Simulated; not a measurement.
# Be2, ωPBEh: a self-consistent calculation at fixed positions

Program: an electronic-structure code (development build), plane waves with its own PAW datasets. The cell is a known structure type with other elements put in, at an estimated volume. It was generated, and needn't be a real material.

## Input

Lengths are in Å, energies in eV and positions fractional. Keys for the starting density, mixing and convergence are left out.

```yaml
crystal:
  lattice:
    - [2.210399, 0.0, 0.0]
    - [-1.1052, 1.914264, 0.0]
    - [0.0, 0.0, 4.103294]
  atoms:
    - { symbol: Be, position: [0.33333, 0.66667, 0.25] }
    - { symbol: Be, position: [0.66666, 0.33333, 0.75] }
kpoints:
  mp_grid: { grid: [6, 6, 3], shift: [0, 0, 0] }
magnetization:
  spin_polarized: false
scf:
  occupations: { method: gaussian, width: 0.0285 }
hamiltonian:
  pseudopotentials: { kind: paw }
  xc: wpbeh
basis:
  ecutwfc: 420
```

## Result

The hybrid ran on the mesh above. Its free energy and density were then corrected to a 9×9×5 mesh, by adding the change that a PBE run showed between the two meshes.

- Free energy: -185.5964 eV per cell, -92.7982 eV per atom (its zero depends on the PAW datasets)
- Valence electrons: 4
- k-points at the start of the run: 14
- Spin: not polarised

Electrons near each atom are the smooth valence density's integral over a sphere (radii in Å: Be 1.31). The spheres may overlap, only waves up to 11 Å⁻¹ are summed, and the values aren't ionic charges.

| Atom | Electrons |
|---|---|
| Be 1 | 2.20 |
| Be 2 | 2.20 |

Long-wave Fourier components of the smooth valence density, as its integral over the cell times exp(-iG·r), in electrons:

| h k l | d, Å | Re | Im |
|---|---|---|---|
| 0 0 2 | 2.052 | -0.23 | 0.00 |
| 0 1 1 | 1.735 | -0.11 | 0.00 |
| 0 1 -1 | 1.735 | 0.11 | 0.00 |
| 1 0 1 | 1.735 | 0.11 | 0.00 |
| 1 0 -1 | 1.735 | -0.11 | 0.00 |
| 1 -1 1 | 1.735 | -0.11 | 0.00 |
| 1 -1 -1 | 1.735 | 0.11 | 0.00 |
| 0 1 2 | 1.400 | -0.04 | 0.00 |
| 0 1 -2 | 1.400 | -0.04 | 0.00 |
| 1 0 2 | 1.400 | -0.04 | 0.00 |
| 1 0 -2 | 1.400 | -0.04 | 0.00 |
| 1 -1 2 | 1.400 | -0.04 | 0.00 |
| 1 -1 -2 | 1.400 | -0.04 | 0.00 |
| 0 1 3 | 1.113 | 0.04 | 0.00 |

This state isn't known to be the ground state.
